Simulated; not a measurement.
# ErSi6, PBE: a self-consistent calculation at fixed positions

Program: an electronic-structure code (development build), plane waves with its own PAW datasets. The cell is a known structure type with other elements put in, then strained and with its atoms displaced. It was generated, and needn't be a real material.

## Input

Lengths are in Å, energies in eV and positions fractional. Keys for the starting density, mixing and convergence are left out.

```yaml
crystal:
  lattice:
    - [4.991018, -0.161392, -0.026827]
    - [-0.161392, 4.881639, -0.08297]
    - [-0.026827, -0.08297, 4.927172]
  atoms:
    - { symbol: Er, position: [0.004135, 0.980762, 0.000275] }
    - { symbol: Si, position: [0.503206, 0.506636, 0.212949] }
    - { symbol: Si, position: [0.517411, 0.489473, 0.78718] }
    - { symbol: Si, position: [0.186268, 0.486483, 0.495607] }
    - { symbol: Si, position: [0.8011, 0.527945, 0.503827] }
    - { symbol: Si, position: [0.507267, 0.210532, 0.510729] }
    - { symbol: Si, position: [0.515625, 0.811701, 0.494303] }
kpoints:
  mp_grid: { grid: [4, 4, 4], shift: [0.0, 0.0, 0.5] }
magnetization:
  spin_polarized: false
scf:
  occupations: { method: fermi_dirac }
  lower_state_search: "off"
hamiltonian:
  pseudopotentials: { kind: paw }
  xc: pbe
basis:
  ecutwfc: 420
```

## Result

- Free energy: -15886.4765 eV per cell, -2269.4966 eV per atom (its zero depends on the PAW datasets)
- Energy extrapolated to zero smearing: -15886.1678 eV per cell
- Valence electrons: 46
- k-points at the start of the run: 32
- Spin: not polarised

Electrons near each atom are the smooth valence density's integral over a sphere (radii in Å: Er 1.40, Si 1.40). The spheres may overlap, only waves up to 11 Å⁻¹ are summed, and the values aren't ionic charges.

| Atom | Electrons |
|---|---|
| Er 1 | 19.88 |
| Si 2 | 4.87 |
| Si 3 | 4.93 |
| Si 4 | 4.63 |
| Si 5 | 5.11 |
| Si 6 | 5.10 |
| Si 7 | 4.88 |

Long-wave Fourier components of the smooth valence density, as its integral over the cell times exp(-iG·r), in electrons:

| h k l | d, Å | Re | Im |
|---|---|---|---|
| 1 0 0 | 4.983 | 9.87 | 0.34 |
| 0 0 1 | 4.925 | 9.21 | 0.05 |
| 0 1 0 | 4.872 | 9.58 | 2.25 |
| 1 -1 0 | 3.604 | 17.6 | -2.74 |
| 1 0 -1 | 3.525 | 17.6 | -0.60 |
| 0 1 -1 | 3.525 | 17.0 | 1.87 |
| 1 0 1 | 3.481 | 17.0 | -0.75 |
| 0 1 1 | 3.405 | 17.4 | 1.81 |
| 1 1 0 | 3.374 | 16.1 | 1.47 |
| 1 -1 1 | 2.931 | 16.0 | -2.11 |
| 1 -1 -1 | 2.886 | 15.0 | -1.99 |
| 1 1 -1 | 2.826 | 15.8 | 1.25 |
| 1 1 1 | 2.743 | 15.1 | 1.22 |
| 2 0 0 | 2.491 | 14.5 | -1.11 |

This state isn't known to be the ground state.
